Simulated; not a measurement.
# BaTiB2Cl6, PBE: a self-consistent calculation at fixed positions

Program: an electronic-structure code (development build), plane waves with its own PAW datasets. The cell is a known structure type with other elements put in, then strained and with its atoms displaced. It was generated, and needn't be a real material.

## Input

Lengths are in Å, energies in eV and positions fractional. Keys for the starting density, mixing and convergence are left out.

```yaml
crystal:
  lattice:
    - [3.217374, 5.567652, -0.016481]
    - [-3.160958, 5.53508, 0.01621]
    - [-3.215325, 1.833995, 6.986229]
  atoms:
    - { symbol: Ba, position: [0.999701, 0.999389, 0.978459] }
    - { symbol: Ti, position: [0.501452, 0.001698, 0.490956] }
    - { symbol: B, position: [0.800666, 0.447333, 0.296034] }
    - { symbol: B, position: [0.236055, 0.534855, 0.709356] }
    - { symbol: Cl, position: [0.108388, 0.258288, 0.273985] }
    - { symbol: Cl, position: [0.628204, 0.759305, 0.289057] }
    - { symbol: Cl, position: [0.534319, 0.357703, 0.26669] }
    - { symbol: Cl, position: [0.908035, 0.72731, 0.735783] }
    - { symbol: Cl, position: [0.354983, 0.206836, 0.712487] }
    - { symbol: Cl, position: [0.451025, 0.634145, 0.703263] }
kpoints:
  mp_grid: { grid: [4, 4, 3], shift: [0.0, 0.5, 0.5] }
magnetization:
  spin_polarized: false
scf:
  occupations: { method: fermi_dirac }
  lower_state_search: "off"
hamiltonian:
  pseudopotentials: { kind: paw }
  xc: pbe
basis:
  ecutwfc: 420
```

## Result

- Free energy: -15240.5475 eV per cell, -1524.0547 eV per atom (its zero depends on the PAW datasets)
- Energy extrapolated to zero smearing: -15240.3812 eV per cell
- Valence electrons: 70
- k-points at the start of the run: 24
- Spin: not polarised

Electrons near each atom are the smooth valence density's integral over a sphere (radii in Å: Ba 1.40, Ti 1.40, B 1.15, Cl 1.28). The spheres may overlap, only waves up to 11 Å⁻¹ are summed, and the values aren't ionic charges.

| Atom | Electrons |
|---|---|
| Ba 1 | 7.27 |
| Ti 2 | 11.14 |
| B 3 | 3.30 |
| B 4 | 3.25 |
| Cl 5 | 6.45 |
| Cl 6 | 6.49 |
| Cl 7 | 6.30 |
| Cl 8 | 6.34 |
| Cl 9 | 6.39 |
| Cl 10 | 6.43 |

Long-wave Fourier components of the smooth valence density, as its integral over the cell times exp(-iG·r), in electrons:

| h k l | d, Å | Re | Im |
|---|---|---|---|
| 0 0 1 | 6.970 | -11.3 | 0.26 |
| 1 1 0 | 5.365 | -10.8 | -0.56 |
| 1 0 0 | 5.357 | -11.6 | -1.36 |
| 0 1 1 | 5.336 | -11.2 | 0.54 |
| 1 0 -1 | 4.923 | 9.72 | -1.57 |
| 1 1 1 | 4.903 | 5.26 | 2.01 |
| 0 1 0 | 4.854 | 5.27 | -0.43 |
| 0 1 2 | 3.808 | 22.0 | 3.41 |
| 1 1 -1 | 3.805 | 23.8 | 0.02 |
| 1 0 1 | 3.790 | 22.1 | 2.14 |
| 0 0 2 | 3.485 | -13.2 | 1.37 |
| 1 0 -2 | 3.355 | 4.89 | -0.93 |
| 1 1 2 | 3.340 | 4.10 | -1.08 |
| 0 1 -1 | 3.316 | 4.49 | -0.63 |

This state isn't known to be the ground state.
